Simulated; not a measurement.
# F6CaPb, PBE: a self-consistent calculation at fixed positions

Program: an electronic-structure code (development build), plane waves with its own PAW datasets. The cell is a known structure type with other elements put in, at an estimated volume, with no exact symmetry. It was generated, and needn't be a real material.

## Input

Lengths are in Å, energies in eV and positions fractional. Keys for the starting density, mixing and convergence are left out.

```yaml
crystal:
  lattice:
    - [-0.06907542, 4.27555373, 4.21416806]
    - [4.31702261, -0.12622682, 4.27131947]
    - [4.22148206, 4.23716458, -0.03068526]
  atoms:
    - { symbol: F, position: [0.751743, 0.22722, 0.245742] }
    - { symbol: F, position: [0.256984, 0.766298, 0.235732] }
    - { symbol: F, position: [0.256863, 0.760478, 0.742985] }
    - { symbol: F, position: [0.760698, 0.242623, 0.77669] }
    - { symbol: F, position: [0.283858, 0.257398, 0.741338] }
    - { symbol: F, position: [0.751917, 0.76903, 0.251861] }
    - { symbol: Ca, position: [0.512304, 0.49386, 0.504031] }
    - { symbol: Pb, position: [0.003971, 0.028052, 0.980526] }
kpoints:
  mp_grid: { grid: [4, 4, 4], shift: [0.0, 0.0, 0.5] }
magnetization:
  spin_polarized: false
scf:
  occupations: { method: fermi_dirac }
  lower_state_search: "off"
hamiltonian:
  pseudopotentials: { kind: paw }
  xc: pbe
basis:
  ecutwfc: 420
```

## Result

- Free energy: -18577.4957 eV per cell, -2322.1870 eV per atom (its zero depends on the PAW datasets)
- Energy extrapolated to zero smearing: -18577.4957 eV per cell
- Valence electrons: 66
- k-points at the start of the run: 32
- Spin: not polarised

Electrons near each atom are the smooth valence density's integral over a sphere (radii in Å: F 0.96, Ca 1.40, Pb 1.40). The spheres may overlap, only waves up to 11 Å⁻¹ are summed, and the values aren't ionic charges.

| Atom | Electrons |
|---|---|
| F 1 | 6.72 |
| F 2 | 6.66 |
| F 3 | 6.67 |
| F 4 | 6.75 |
| F 5 | 6.72 |
| F 6 | 6.68 |
| Ca 7 | 8.78 |
| Pb 8 | 12.15 |

Long-wave Fourier components of the smooth valence density, as its integral over the cell times exp(-iG·r), in electrons:

| h k l | d, Å | Re | Im |
|---|---|---|---|
| 0 1 0 | 5.064 | 5.51 | -2.00 |
| 1 0 0 | 4.975 | 1.44 | 0.42 |
| 0 0 1 | 4.918 | 3.84 | 1.29 |
| 1 1 1 | 4.871 | 4.66 | -0.30 |
| 1 0 1 | 4.316 | 29.3 | 0.33 |
| 0 1 1 | 4.301 | 29.2 | -2.98 |
| 1 1 0 | 4.257 | 29.0 | -0.62 |
| 1 -1 0 | 3.107 | 2.07 | 1.17 |
| 0 1 -1 | 3.062 | 1.96 | -0.77 |
| 1 2 1 | 3.034 | 2.32 | -1.79 |
| 1 0 -1 | 3.017 | 2.04 | 0.57 |
| 2 1 1 | 3.001 | 2.55 | 3.68 |
| 1 1 2 | 2.990 | 2.32 | -1.02 |
| 1 -1 1 | 2.643 | 1.08 | 2.61 |

This state isn't known to be the ground state.
